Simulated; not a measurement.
# ZrTe4Rh2Cs2, PBE: a self-consistent calculation at fixed positions

Program: an electronic-structure code (development build), plane waves with its own PAW datasets. The cell is disordered. It was generated, and needn't be a real material.

## Input

Lengths are in Å, energies in eV and positions fractional. Keys for the starting density, mixing and convergence are left out.

```yaml
crystal:
  lattice:
    - [8.038498, -0.800217, 0.404791]
    - [-0.258344, 6.422129, -1.099577]
    - [-0.381134, 0.385797, 6.144922]
  atoms:
    - { symbol: Zr, position: [0.400127, 0.460878, 0.127832] }
    - { symbol: Te, position: [0.614632, 0.245856, 0.659348] }
    - { symbol: Te, position: [0.043998, 0.283738, 0.26519] }
    - { symbol: Te, position: [0.311142, 0.903129, 0.514374] }
    - { symbol: Te, position: [0.257708, 0.996516, 0.075797] }
    - { symbol: Rh, position: [0.546261, 0.828759, 0.848304] }
    - { symbol: Rh, position: [0.895495, 0.037755, 0.877192] }
    - { symbol: Cs, position: [0.036533, 0.549432, 0.788192] }
    - { symbol: Cs, position: [0.76767, 0.826214, 0.351377] }
kpoints:
  mp_grid: { grid: [3, 3, 3], shift: [0.5, 0.0, 0.5] }
magnetization:
  spin_polarized: false
scf:
  occupations: { method: fermi_dirac }
  lower_state_search: "off"
hamiltonian:
  pseudopotentials: { kind: paw }
  xc: pbe
basis:
  ecutwfc: 420
```

## Result

- Free energy: -56248.0043 eV per cell, -6249.7783 eV per atom (its zero depends on the PAW datasets)
- Energy extrapolated to zero smearing: -56247.8353 eV per cell
- Valence electrons: 128
- k-points at the start of the run: 14
- Spin: not polarised

Electrons near each atom are the smooth valence density's integral over a sphere (radii in Å: Zr 1.40, Te 1.40, Rh 1.40, Cs 1.40). The spheres may overlap, only waves up to 11 Å⁻¹ are summed, and the values aren't ionic charges.

| Atom | Electrons |
|---|---|
| Zr 1 | 9.70 |
| Te 2 | 13.95 |
| Te 3 | 14.11 |
| Te 4 | 14.01 |
| Te 5 | 14.05 |
| Rh 6 | 15.89 |
| Rh 7 | 15.90 |
| Cs 8 | 6.73 |
| Cs 9 | 6.70 |

Long-wave Fourier components of the smooth valence density, as its integral over the cell times exp(-iG·r), in electrons:

| h k l | d, Å | Re | Im |
|---|---|---|---|
| 1 0 0 | 7.998 | -6.15 | -8.74 |
| 0 1 0 | 6.414 | 32.0 | -3.81 |
| 0 0 1 | 6.132 | 13.8 | 9.90 |
| 1 -1 0 | 5.410 | -5.92 | 14.1 |
| 1 0 -1 | 4.947 | 27.0 | 11.5 |
| 1 0 1 | 4.790 | -18.0 | -16.0 |
| 0 1 -1 | 4.692 | 15.2 | -9.81 |
| 1 1 0 | 4.678 | 3.70 | -17.9 |
| 0 1 1 | 4.212 | -2.75 | 13.4 |
| 1 -1 1 | 4.201 | 19.5 | -2.62 |
| 2 0 0 | 3.999 | 7.75 | 3.29 |
| 1 -1 -1 | 3.926 | 18.1 | 31.9 |
| 1 1 -1 | 3.908 | 15.4 | -9.83 |
| 2 -1 0 | 3.644 | -8.15 | 21.9 |

This state isn't known to be the ground state.
